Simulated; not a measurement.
# P2Cu3K3, PBE: a self-consistent calculation at fixed positions

Program: an electronic-structure code (development build), plane waves with its own PAW datasets. The cell matches entry 7221376 of the Crystallography Open Database, at 1.015 times its volume per atom.

## Input

Lengths are in Å, energies in eV and positions fractional. Keys for the starting density, mixing and convergence are left out.

```yaml
crystal:
  lattice:
    - [2.874274, 4.978383, 0.0]
    - [-2.874274, 4.978383, 0.0]
    - [0.0, -3.318922, 6.676486]
  atoms:
    - { symbol: P, position: [0.7434, 0.7434, 0.2302] }
    - { symbol: P, position: [0.2566, 0.2566, 0.7698] }
    - { symbol: Cu, position: [0.5, 0.5, 0.0] }
    - { symbol: Cu, position: [0.0, 0.5, 0.0] }
    - { symbol: Cu, position: [0.5, 0.0, 0.0] }
    - { symbol: K, position: [0.5, 0.5, 0.5] }
    - { symbol: K, position: [0.0925, 0.0925, 0.2775] }
    - { symbol: K, position: [0.9075, 0.9075, 0.7225] }
kpoints:
  mp_grid: { grid: [4, 4, 3], shift: [0.0, 0.0, 0.0] }
magnetization:
  spin_polarized: false
scf:
  occupations: { method: fermi_dirac }
  lower_state_search: "off"
hamiltonian:
  pseudopotentials: { kind: paw }
  xc: pbe
basis:
  ecutwfc: 420
```

## Result

- Free energy: -26003.0040 eV per cell, -3250.3755 eV per atom (its zero depends on the PAW datasets)
- Energy extrapolated to zero smearing: -26003.0037 eV per cell
- Valence electrons: 94
- k-points at the start of the run: 17
- Spin: not polarised

Electrons near each atom are the smooth valence density's integral over a sphere (radii in Å: P 1.39, Cu 1.40, K 1.40). The spheres may overlap, only waves up to 11 Å⁻¹ are summed, and the values aren't ionic charges.

| Atom | Electrons |
|---|---|
| P 1 | 4.64 |
| P 2 | 4.64 |
| Cu 3 | 18.54 |
| Cu 4 | 18.54 |
| Cu 5 | 18.54 |
| K 6 | 7.81 |
| K 7 | 7.85 |
| K 8 | 7.85 |

Long-wave Fourier components of the smooth valence density, as its integral over the cell times exp(-iG·r), in electrons:

| h k l | d, Å | Re | Im |
|---|---|---|---|
| 0 0 1 | 6.676 | 44.4 | 0.00 |
| 1 1 -1 | 4.831 | -12.6 | 0.00 |
| 0 1 0 | 4.831 | -12.6 | 0.00 |
| 1 0 0 | 4.831 | -12.6 | 0.00 |
| 1 1 0 | 4.458 | -11.5 | 0.00 |
| 0 1 -1 | 4.458 | -11.5 | 0.00 |
| 1 0 -1 | 4.458 | -11.5 | 0.00 |
| 1 1 -2 | 3.530 | -12.8 | 0.00 |
| 0 1 1 | 3.530 | -12.8 | 0.00 |
| 1 0 1 | 3.530 | -12.8 | 0.00 |
| 0 0 2 | 3.338 | 36.2 | 0.00 |
| 0 1 -2 | 3.121 | -30.9 | 0.00 |
| 1 0 -2 | 3.121 | -30.9 | 0.00 |
| 1 1 1 | 3.121 | -30.9 | 0.00 |

This state isn't known to be the ground state.
